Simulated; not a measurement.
# Bi2K2S8B2, r2SCAN: a self-consistent calculation at fixed positions

Program: an electronic-structure code (development build), plane waves with its own PAW datasets. The cell is a known structure type with other elements put in, then strained and with its atoms displaced. It was generated, and needn't be a real material.

## Input

Lengths are in Å, energies in eV and positions fractional. Keys for the starting density, mixing and convergence are left out.

```yaml
crystal:
  lattice:
    - [0.026489, 6.337421, -0.019804]
    - [7.770237, -3.136925, 0.152267]
    - [1.438462, 0.029927, -7.651832]
  atoms:
    - { symbol: Bi, position: [0.455406, 0.909379, 0.256561] }
    - { symbol: Bi, position: [0.538902, 0.082162, 0.75102] }
    - { symbol: K, position: [0.828017, 0.641928, 0.694975] }
    - { symbol: K, position: [0.185534, 0.370727, 0.293798] }
    - { symbol: S, position: [0.354963, 0.69035, 0.545296] }
    - { symbol: S, position: [0.651646, 0.308071, 0.43931] }
    - { symbol: S, position: [0.960159, 0.926255, 0.321369] }
    - { symbol: S, position: [0.039374, 0.07479, 0.687319] }
    - { symbol: S, position: [0.616293, 0.720964, 0.07148] }
    - { symbol: S, position: [0.890924, 0.27747, 0.928912] }
    - { symbol: S, position: [0.399944, 0.277966, 0.953249] }
    - { symbol: S, position: [0.118699, 0.717452, 0.061593] }
    - { symbol: B, position: [0.903494, 0.804494, 0.158925] }
    - { symbol: B, position: [0.104726, 0.194501, 0.852195] }
kpoints:
  mp_grid: { grid: [3, 3, 3], shift: [0.0, 0.0, 0.0] }
magnetization:
  spin_polarized: false
scf:
  occupations: { method: gaussian, width: 0.037 }
  lower_state_search: "off"
hamiltonian:
  pseudopotentials: { kind: paw }
  xc: r2scan
basis:
  ecutwfc: 500
```

## Result

- Free energy: -35473.3332 eV per cell, -2533.8095 eV per atom (its zero depends on the PAW datasets)
- Energy extrapolated to zero smearing: -35473.3267 eV per cell
- Valence electrons: 102
- k-points at the start of the run: 14
- Spin: not polarised

Electrons near each atom are the smooth valence density's integral over a sphere (radii in Å: Bi 1.40, K 1.40, S 1.32, B 1.15). The spheres may overlap, only waves up to 11 Å⁻¹ are summed, and the values aren't ionic charges.

| Atom | Electrons |
|---|---|
| Bi 1 | 12.60 |
| Bi 2 | 12.55 |
| K 3 | 7.80 |
| K 4 | 7.81 |
| S 5 | 5.12 |
| S 6 | 5.04 |
| S 7 | 5.52 |
| S 8 | 5.51 |
| S 9 | 5.37 |
| S 10 | 5.36 |
| S 11 | 5.29 |
| S 12 | 5.29 |
| B 13 | 3.24 |
| B 14 | 3.24 |

Long-wave Fourier components of the smooth valence density, as its integral over the cell times exp(-iG·r), in electrons:

| h k l | d, Å | Re | Im |
|---|---|---|---|
| 0 0 1 | 7.677 | 2.73 | -1.14 |
| 0 1 0 | 7.676 | 15.6 | 0.93 |
| 0 1 1 | 5.946 | 14.1 | -0.12 |
| 1 0 0 | 5.872 | -9.93 | -0.51 |
| 1 -1 0 | 5.843 | -9.64 | 0.21 |
| 0 1 -1 | 5.025 | -12.7 | -2.39 |
| 1 0 1 | 4.829 | -9.73 | 0.71 |
| 1 -1 -1 | 4.784 | -10.3 | 0.28 |
| 1 -1 1 | 4.526 | 13.0 | -0.64 |
| 1 0 -1 | 4.515 | 12.8 | -1.53 |
| 1 1 0 | 3.995 | -13.4 | 0.38 |
| 1 -2 0 | 3.968 | -12.4 | -0.14 |
| 0 0 2 | 3.838 | -19.4 | 0.61 |
| 0 2 0 | 3.838 | -10.0 | 0.25 |

This state isn't known to be the ground state.
